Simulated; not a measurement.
# NiMn3N, a composed functional: a self-consistent calculation at fixed positions

Program: an electronic-structure code (development build), plane waves with its own PAW datasets. The cell is strained, with displaced atoms. It was generated, and needn't be a real material.

## Input

Lengths are in Å, energies in eV and positions fractional. Keys for the starting density, mixing and convergence are left out.

```yaml
crystal:
  lattice:
    - [3.863834, -0.022378, 0.002626]
    - [-0.022378, 3.922622, 0.056732]
    - [0.002626, 0.056732, 3.859896]
  atoms:
    - { symbol: Ni, position: [0.032152, 0.016957, 0.000245] }
    - { symbol: Mn, position: [0.016973, 0.487268, 0.517697] }
    - { symbol: Mn, position: [0.480975, 0.003854, 0.506347] }
    - { symbol: Mn, position: [0.48769, 0.482596, 0.039694] }
    - { symbol: "N", position: [0.498312, 0.483715, 0.546504] }
kpoints:
  mp_grid: { grid: [5, 5, 5], shift: [0.5, 0.5, 0.0] }
magnetization:
  spin_polarized: false
scf:
  occupations: { method: gaussian, width: 0.0486 }
  lower_state_search: "off"
hamiltonian:
  pseudopotentials: { kind: paw }
  xc: { exchange: r2scan, correlation: pbesol }
basis:
  ecutwfc: 500
```

## Result

- Free energy: -17956.8836 eV per cell, -3591.3767 eV per atom (its zero depends on the PAW datasets)
- Energy extrapolated to zero smearing: -17956.8796 eV per cell
- Valence electrons: 68
- k-points at the start of the run: 63
- Spin: not polarised

Electrons near each atom are the smooth valence density's integral over a sphere (radii in Å: Ni 1.38, Mn 1.40, N 1.02). The spheres may overlap, only waves up to 11 Å⁻¹ are summed, and the values aren't ionic charges.

| Atom | Electrons |
|---|---|
| Ni 1 | 17.56 |
| Mn 2 | 14.99 |
| Mn 3 | 14.91 |
| Mn 4 | 15.00 |
| N 5 | 5.24 |

Long-wave Fourier components of the smooth valence density, as the integral over the cell of the density times exp(-iG·r), in electrons:

| h k l | d, Å | Re | Im |
|---|---|---|---|
| 0 1 0 | 3.921 | -0.60 | -4.59 |
| 1 0 0 | 3.864 | -0.86 | -6.72 |
| 0 0 1 | 3.859 | -0.73 | -0.07 |
| 0 1 1 | 2.791 | 6.31 | -0.29 |
| 1 -1 0 | 2.768 | 6.50 | -1.44 |
| 1 1 0 | 2.736 | 5.52 | -2.43 |
| 1 0 1 | 2.732 | 6.22 | 1.11 |
| 1 0 -1 | 2.728 | 6.25 | -3.30 |
| 0 1 -1 | 2.711 | 6.37 | -1.89 |
| 1 -1 -1 | 2.270 | 33.9 | 1.12 |
| 1 1 1 | 2.255 | 33.4 | -4.27 |
| 1 -1 1 | 2.229 | 33.1 | -4.03 |
| 1 1 -1 | 2.210 | 32.3 | 0.85 |
| 0 2 0 | 1.961 | 33.7 | 0.60 |

This state isn't known to be the ground state. Spin polarisation was switched off, and a magnetic state may lie much lower.
